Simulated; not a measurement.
# Cu4Bi6Hf2, a composed functional: a self-consistent calculation at fixed positions

Program: an electronic-structure code (development build), plane waves with its own PAW datasets. The cell is a known structure type with other elements put in, at an estimated volume. It was generated, and needn't be a real material.

## Input

Lengths are in Å, energies in eV and positions fractional. Keys for the starting density, mixing and convergence are left out.

```yaml
crystal:
  lattice:
    - [0.0, 4.058253, 0.0]
    - [10.104588, -2.029126, 0.0]
    - [0.900353, 0.0, -7.16724]
  atoms:
    - { symbol: Cu, position: [0.95292, 0.90584, 0.15249] }
    - { symbol: Cu, position: [0.04708, 0.09416, 0.84751] }
    - { symbol: Bi, position: [0.41779, 0.83558, 0.36739] }
    - { symbol: Bi, position: [0.58221, 0.16442, 0.63261] }
    - { symbol: Bi, position: [0.24833, 0.49666, 0.78522] }
    - { symbol: Bi, position: [0.75167, 0.50334, 0.21478] }
    - { symbol: Cu, position: [0.28786, 0.57572, 0.42929] }
    - { symbol: Cu, position: [0.71214, 0.42428, 0.57071] }
    - { symbol: Bi, position: [0.91672, 0.83344, 0.82037] }
    - { symbol: Bi, position: [0.08328, 0.16656, 0.17963] }
    - { symbol: Hf, position: [0.35375, 0.7075, 0.05456] }
    - { symbol: Hf, position: [0.64625, 0.2925, 0.94544] }
kpoints:
  mp_grid: { grid: [5, 2, 3], shift: [0.0, 0.5, 0.5] }
magnetization:
  spin_polarized: false
scf:
  occupations: { method: fermi_dirac, width: 0.0268 }
  lower_state_search: "off"
hamiltonian:
  pseudopotentials: { kind: paw }
  xc: { exchange: r2scan, correlation: pbesol }
basis:
  ecutwfc: 500
```

## Result

- Free energy: -132586.3026 eV per cell, -11048.8586 eV per atom (its zero depends on the PAW datasets)
- Energy extrapolated to zero smearing: -132586.2945 eV per cell
- Valence electrons: 218
- k-points at the start of the run: 15
- Spin: not polarised

Electrons near each atom are the smooth valence density's integral over a sphere (radii in Å: Cu 1.40, Bi 1.40, Hf 1.40). The spheres may overlap, only waves up to 11 Å⁻¹ are summed, and the values aren't ionic charges.

| Atom | Electrons |
|---|---|
| Cu 1 | 18.70 |
| Cu 2 | 18.70 |
| Bi 3 | 13.03 |
| Bi 4 | 13.03 |
| Bi 5 | 13.05 |
| Bi 6 | 13.05 |
| Cu 7 | 18.67 |
| Cu 8 | 18.67 |
| Bi 9 | 13.04 |
| Bi 10 | 13.04 |
| Hf 11 | 24.02 |
| Hf 12 | 24.02 |

Long-wave Fourier components of the smooth valence density, as its integral over the cell times exp(-iG·r), in electrons:

| h k l | d, Å | Re | Im |
|---|---|---|---|
| 0 1 0 | 10.026 | -14.9 | 0.00 |
| 0 0 1 | 7.167 | 32.5 | 0.00 |
| 0 1 1 | 6.208 | 59.9 | 0.00 |
| 0 1 -1 | 5.514 | -9.43 | 0.00 |
| 0 2 0 | 5.013 | -4.59 | 0.00 |
| 0 2 1 | 4.372 | -34.8 | 0.00 |
| 1 0 0 | 3.978 | -1.15 | 0.00 |
| 1 -1 0 | 3.978 | -1.16 | 0.00 |
| 0 2 -1 | 3.887 | -38.6 | 0.00 |
| 0 0 2 | 3.584 | 8.17 | 0.00 |
| 0 1 2 | 3.516 | -23.3 | 0.00 |
| 1 0 1 | 3.515 | 6.74 | 0.00 |
| 1 -1 -1 | 3.515 | 6.74 | 0.00 |
| 1 1 0 | 3.469 | 73.9 | 0.00 |

This state isn't known to be the ground state.
